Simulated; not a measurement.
# Li4Br4, a composed functional: a self-consistent calculation at fixed positions

Program: an electronic-structure code (development build), plane waves with its own PAW datasets. The cell is a known structure type with other elements put in, at an estimated volume, with no exact symmetry. It was generated, and needn't be a real material.

## Input

Lengths are in Å, energies in eV and positions fractional. Keys for the starting density, mixing and convergence are left out.

```yaml
crystal:
  lattice:
    - [3.73512226, -0.03572544, -0.00552109]
    - [-0.06125963, 6.419867, -0.0370519]
    - [-0.065222, -0.03583256, 6.32678224]
  atoms:
    - { symbol: Li, position: [0.117581, 0.502598, 0.461184] }
    - { symbol: Li, position: [0.625242, 0.004784, 0.459582] }
    - { symbol: Li, position: [0.128891, 0.50136, 0.954816] }
    - { symbol: Li, position: [0.641652, 0.99997, 0.961647] }
    - { symbol: Br, position: [0.127537, 0.160899, 0.70674] }
    - { symbol: Br, position: [0.631996, 0.666239, 0.709821] }
    - { symbol: Br, position: [0.132952, 0.833718, 0.211564] }
    - { symbol: Br, position: [0.62817, 0.32835, 0.215206] }
kpoints:
  mp_grid: { grid: [5, 3, 3], shift: [0.0, 0.0, 0.5] }
magnetization:
  spin_polarized: false
scf:
  occupations: { method: fermi_dirac, width: 0.0155 }
  lower_state_search: "off"
hamiltonian:
  pseudopotentials: { kind: paw }
  xc: { exchange: { slater: 0.19, rpbe: 0.81 }, correlation: lda }
basis:
  ecutwfc: 420
```

## Result

- Free energy: -12053.2307 eV per cell, -1506.6538 eV per atom (its zero depends on the PAW datasets)
- Energy extrapolated to zero smearing: -12053.2307 eV per cell
- Valence electrons: 40
- k-points at the start of the run: 23
- Spin: not polarised

Electrons near each atom are the smooth valence density's integral over a sphere (radii in Å: Li 1.40, Br 1.40). The spheres may overlap, only waves up to 11 Å⁻¹ are summed, and the values aren't ionic charges.

| Atom | Electrons |
|---|---|
| Li 1 | 2.67 |
| Li 2 | 2.70 |
| Li 3 | 2.63 |
| Li 4 | 2.66 |
| Br 5 | 6.22 |
| Br 6 | 6.22 |
| Br 7 | 6.22 |
| Br 8 | 6.22 |

Long-wave Fourier components of the smooth valence density, as its integral over the cell times exp(-iG·r), in electrons:

| h k l | d, Å | Re | Im |
|---|---|---|---|
| 0 1 0 | 6.419 | 0.34 | -0.01 |
| 0 0 1 | 6.326 | -0.39 | -0.03 |
| 0 1 -1 | 4.532 | 0.25 | 0.31 |
| 0 1 1 | 4.480 | -0.18 | 0.07 |
| 1 0 0 | 3.734 | 0.19 | 0.18 |
| 1 -1 0 | 3.255 | -0.82 | 0.41 |
| 1 0 -1 | 3.233 | 0.07 | -0.21 |
| 0 2 0 | 3.209 | 1.03 | -0.44 |
| 1 1 0 | 3.201 | -0.53 | 0.76 |
| 1 0 1 | 3.199 | -0.06 | 0.23 |
| 0 0 2 | 3.163 | -4.86 | -2.44 |
| 1 -1 -1 | 2.900 | 4.81 | -8.10 |
| 1 -1 1 | 2.889 | -7.73 | 5.58 |
| 0 2 -1 | 2.876 | -9.04 | 2.04 |

This state isn't known to be the ground state.
